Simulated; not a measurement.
# Fe3NbF6SbNa3O6, PBE: a self-consistent calculation at fixed positions

Program: an electronic-structure code (development build), plane waves with its own PAW datasets. The cell is a stack of two films. It was generated, and needn't be a real material.

## Input

Lengths are in Å, energies in eV and positions fractional. Keys for the starting density, mixing and convergence are left out.

```yaml
crystal:
  lattice:
    - [5.52184, -0.035089, 0.051754]
    - [-2.56861, -4.399053, 0.010895]
    - [0.097294, -0.078135, 10.245813]
  atoms:
    - { symbol: Fe, position: [0.345239, 0.2652, 0.427739] }
    - { symbol: Nb, position: [0.755886, 0.956948, 0.18897] }
    - { symbol: F, position: [0.947757, 0.361993, 0.128169] }
    - { symbol: F, position: [0.902048, 0.859179, 0.020487] }
    - { symbol: F, position: [0.043244, 0.029434, 0.298877] }
    - { symbol: F, position: [0.532038, 0.598161, 0.253889] }
    - { symbol: F, position: [0.618121, 0.085217, 0.339436] }
    - { symbol: F, position: [0.446085, 0.885369, 0.098563] }
    - { symbol: Sb, position: [0.470436, 0.132682, 0.651704] }
    - { symbol: Fe, position: [0.836733, 0.795191, 0.667886] }
    - { symbol: Fe, position: [0.174496, 0.487991, 0.660907] }
    - { symbol: Na, position: [0.169673, 0.818167, 0.914475] }
    - { symbol: Na, position: [0.821369, 0.131893, 0.903557] }
    - { symbol: Na, position: [0.490503, 0.468319, 0.931885] }
    - { symbol: O, position: [0.507878, 0.852328, 0.761715] }
    - { symbol: O, position: [0.832901, 0.169304, 0.545169] }
    - { symbol: O, position: [0.526586, 0.475467, 0.578474] }
    - { symbol: O, position: [0.210817, 0.138062, 0.771408] }
    - { symbol: O, position: [0.201135, 0.836862, 0.564517] }
    - { symbol: O, position: [0.829263, 0.48104, 0.766432] }
kpoints:
  mp_grid: { grid: [4, 4, 2], shift: [0.0, 0.5, 0.5] }
magnetization:
  spin_polarized: false
scf:
  occupations: { method: fermi_dirac }
  lower_state_search: "off"
hamiltonian:
  pseudopotentials: { kind: paw }
  xc: pbe
basis:
  ecutwfc: 420
```

## Result

- Free energy: -37187.5985 eV per cell, -1859.3799 eV per atom (its zero depends on the PAW datasets)
- Energy extrapolated to zero smearing: -37187.3473 eV per cell
- Valence electrons: 181
- k-points at the start of the run: 16
- Spin: not polarised

Electrons near each atom are the smooth valence density's integral over a sphere (radii in Å: Fe 1.40, Nb 1.40, F 0.96, Sb 1.40, Na 1.40, O 0.95). The spheres may overlap, only waves up to 11 Å⁻¹ are summed, and the values aren't ionic charges.

| Atom | Electrons |
|---|---|
| Fe 1 | 15.59 |
| Nb 2 | 13.03 |
| F 3 | 6.77 |
| F 4 | 6.80 |
| F 5 | 6.79 |
| F 6 | 6.85 |
| F 7 | 6.71 |
| F 8 | 6.81 |
| Sb 9 | 14.94 |
| Fe 10 | 16.02 |
| Fe 11 | 15.79 |
| Na 12 | 8.86 |
| Na 13 | 8.67 |
| Na 14 | 8.31 |
| O 15 | 5.76 |
| O 16 | 5.51 |
| O 17 | 5.91 |
| O 18 | 5.79 |
| O 19 | 5.83 |
| O 20 | 5.69 |

Long-wave Fourier components of the smooth valence density, as its integral over the cell times exp(-iG·r), in electrons:

| h k l | d, Å | Re | Im |
|---|---|---|---|
| 0 0 1 | 10.243 | -14.3 | 28.3 |
| 0 0 2 | 5.122 | -15.3 | -23.8 |
| 1 0 0 | 4.785 | -7.81 | 3.12 |
| 1 -1 0 | 4.576 | 14.6 | 5.37 |
| 0 1 0 | 4.415 | 18.8 | -5.28 |
| 1 0 1 | 4.376 | 20.8 | 21.5 |
| 1 0 -1 | 4.296 | 1.93 | 9.21 |
| 1 -1 1 | 4.189 | 5.81 | 4.07 |
| 1 -1 -1 | 4.167 | -23.1 | 18.2 |
| 0 1 1 | 4.077 | -1.67 | 6.38 |
| 0 1 -1 | 4.032 | 12.7 | 31.4 |
| 1 0 2 | 3.539 | 7.34 | -18.2 |
| 1 0 -2 | 3.455 | -10.1 | -3.42 |
| 1 -1 2 | 3.425 | 11.9 | 0.35 |

This state isn't known to be the ground state.
